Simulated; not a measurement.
# Cr4F10, a composed functional: a self-consistent calculation at fixed positions

Program: an electronic-structure code (development build), plane waves with its own PAW datasets. The cell is a slab in vacuum. It was generated, and needn't be a real material.

## Input

Lengths are in Å, energies in eV and positions fractional. Keys for the starting density, mixing and convergence are left out.

```yaml
crystal:
  lattice:
    - [9.764651, 0.0, 0.0]
    - [-1.263762, 5.206733, 0.0]
    - [0.0, 0.0, 19.93646452]
  atoms:
    - { symbol: Cr, position: [0.167171, 0.104169, 0.48613479] }
    - { symbol: Cr, position: [0.679364, 0.126161, 0.48284451] }
    - { symbol: Cr, position: [0.381617, 0.75472, 0.5671562] }
    - { symbol: Cr, position: [0.905866, 0.760937, 0.56263936] }
    - { symbol: F, position: [0.660032, 0.213267, 0.57364557] }
    - { symbol: F, position: [0.131457, 0.28754, 0.55527099] }
    - { symbol: F, position: [0.305361, 0.387142, 0.46758232] }
    - { symbol: F, position: [0.507551, 0.853513, 0.4937259] }
    - { symbol: F, position: [0.029647, 0.814552, 0.49789069] }
    - { symbol: F, position: [0.840317, 0.362248, 0.47168806] }
    - { symbol: F, position: [0.289083, 0.005617, 0.53706832] }
    - { symbol: F, position: [0.784076, 0.897542, 0.5080635] }
    - { symbol: F, position: [0.059376, 0.242056, 0.42635443] }
    - { symbol: F, position: [0.574555, 0.330256, 0.46076407] }
kpoints:
  mp_grid: { grid: [2, 4, 1], shift: [0.0, 0.5, 0.0] }
magnetization:
  spin_polarized: false
scf:
  occupations: { method: fermi_dirac }
  lower_state_search: "off"
hamiltonian:
  pseudopotentials: { kind: paw }
  xc:
    exchange: { pbe: { weight: 1.0, kappa: 0.862, mu: 0.1533 } }
    correlation: { pbe: { weight: 1.0, beta: 0.0457 } }
efield:
  axis: 3
  dipole_correction: true
basis:
  ecutwfc: 420
```

## Result

- Free energy: -21466.3192 eV per cell, -1533.3085 eV per atom (its zero depends on the PAW datasets)
- Energy extrapolated to zero smearing: -21465.7684 eV per cell
- Valence electrons: 126
- k-points at the start of the run: 4
- Spin: not polarised

Electrons near each atom are the smooth valence density's integral over a sphere (radii in Å: Cr 1.40, F 0.96). The spheres may overlap, only waves up to 11 Å⁻¹ are summed, and the values aren't ionic charges.

| Atom | Electrons |
|---|---|
| Cr 1 | 15.29 |
| Cr 2 | 14.87 |
| Cr 3 | 13.19 |
| Cr 4 | 13.61 |
| F 5 | 6.64 |
| F 6 | 6.69 |
| F 7 | 6.67 |
| F 8 | 6.71 |
| F 9 | 6.81 |
| F 10 | 6.67 |
| F 11 | 6.79 |
| F 12 | 6.75 |
| F 13 | 6.64 |
| F 14 | 6.70 |

Long-wave Fourier components of the smooth valence density, as the integral over the cell of the density times exp(-iG·r), in electrons:

| h k l | d, Å | Re | Im |
|---|---|---|---|
| 0 0 1 | 19.936 | -120 | 7.73 |
| 0 0 2 | 9.968 | 103 | -13.1 |
| 1 0 0 | 9.489 | 4.42 | -1.31 |
| 1 0 1 | 8.568 | -3.35 | -0.51 |
| 1 0 -1 | 8.568 | -4.76 | 2.57 |
| 1 0 2 | 6.873 | 1.41 | 2.02 |
| 1 0 -2 | 6.873 | 4.70 | -2.49 |
| 0 0 3 | 6.646 | -79.6 | 14.5 |
| 1 0 3 | 5.443 | 1.30 | -2.58 |
| 1 0 -3 | 5.443 | -4.59 | 0.70 |
| 0 1 0 | 5.207 | 24.6 | -11.7 |
| 1 -1 0 | 5.100 | -0.35 | 0.55 |
| 0 1 1 | 5.038 | -35.7 | 14.4 |
| 0 1 -1 | 5.038 | -12.7 | 8.22 |

This state isn't known to be the ground state. Spin polarisation was switched off, and a magnetic state may lie much lower.
